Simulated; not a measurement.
# Br4Os, a composed functional: a self-consistent calculation at fixed positions

Program: an electronic-structure code (development build), plane waves with its own PAW datasets. The cell is a known structure type with other elements put in, at an estimated volume. It was generated, and needn't be a real material.

## Input

Lengths are in Å, energies in eV and positions fractional. Keys for the starting density, mixing and convergence are left out.

```yaml
crystal:
  lattice:
    - [4.194575, 4.404595, 0.0]
    - [4.194575, -4.404595, 0.0]
    - [0.0, 0.0, -3.7666]
  atoms:
    - { symbol: Br, position: [0.1894, 0.8106, 0.5] }
    - { symbol: Br, position: [0.8106, 0.1894, 0.5] }
    - { symbol: Os, position: [0.0, 0.0, 0.0] }
    - { symbol: Br, position: [0.2852, 0.2852, 0.0] }
    - { symbol: Br, position: [0.7148, 0.7148, 0.0] }
kpoints:
  mp_grid: { grid: [2, 2, 3], shift: [0, 0, 0] }
magnetization:
  spin_polarized: false
scf:
  occupations: { method: fermi_dirac }
hamiltonian:
  pseudopotentials: { kind: paw }
  xc:
    exchange: pbe
    correlation: pbe
    exx: { coeff: 0.42, omega: 0.331 }
basis:
  ecutwfc: 420
```

## Result

The hybrid ran on the mesh above. Its free energy and density were then corrected to a 3×3×5 mesh, by adding the change that a PBE run showed between the two meshes.

- Free energy: -22532.1655 eV per cell, -4506.4331 eV per atom (its zero depends on the PAW datasets)
- Valence electrons: 44
- k-points at the start of the run: 6
- Spin: not polarised

Electrons near each atom are the smooth valence density's integral over a sphere (radii in Å: Br 1.40, Os 1.40). The spheres may overlap, only waves up to 11 Å⁻¹ are summed, and the values aren't ionic charges.

| Atom | Electrons |
|---|---|
| Br 1 | 6.16 |
| Br 2 | 6.16 |
| Os 3 | 14.78 |
| Br 4 | 6.13 |
| Br 5 | 6.13 |

Long-wave Fourier components of the smooth valence density, as its integral over the cell times exp(-iG·r), in electrons:

| h k l | d, Å | Re | Im |
|---|---|---|---|
| 0 1 0 | 6.075 | 15.3 | 0.00 |
| 1 0 0 | 6.075 | 15.3 | 0.00 |
| 1 -1 0 | 4.405 | 14.4 | 0.00 |
| 1 1 0 | 4.195 | 12.1 | 0.00 |
| 0 0 1 | 3.767 | 10.9 | 0.00 |
| 0 1 1 | 3.201 | 5.86 | 0.00 |
| 0 1 -1 | 3.201 | 5.86 | 0.00 |
| 1 0 1 | 3.201 | 5.86 | 0.00 |
| 1 0 -1 | 3.201 | 5.86 | 0.00 |
| 0 2 0 | 3.038 | -0.23 | 0.00 |
| 2 0 0 | 3.038 | -0.23 | 0.00 |
| 1 -1 1 | 2.863 | 17.4 | 0.00 |
| 1 -1 -1 | 2.863 | 17.4 | 0.00 |
| 1 1 1 | 2.803 | -1.07 | 0.00 |

This state isn't known to be the ground state.
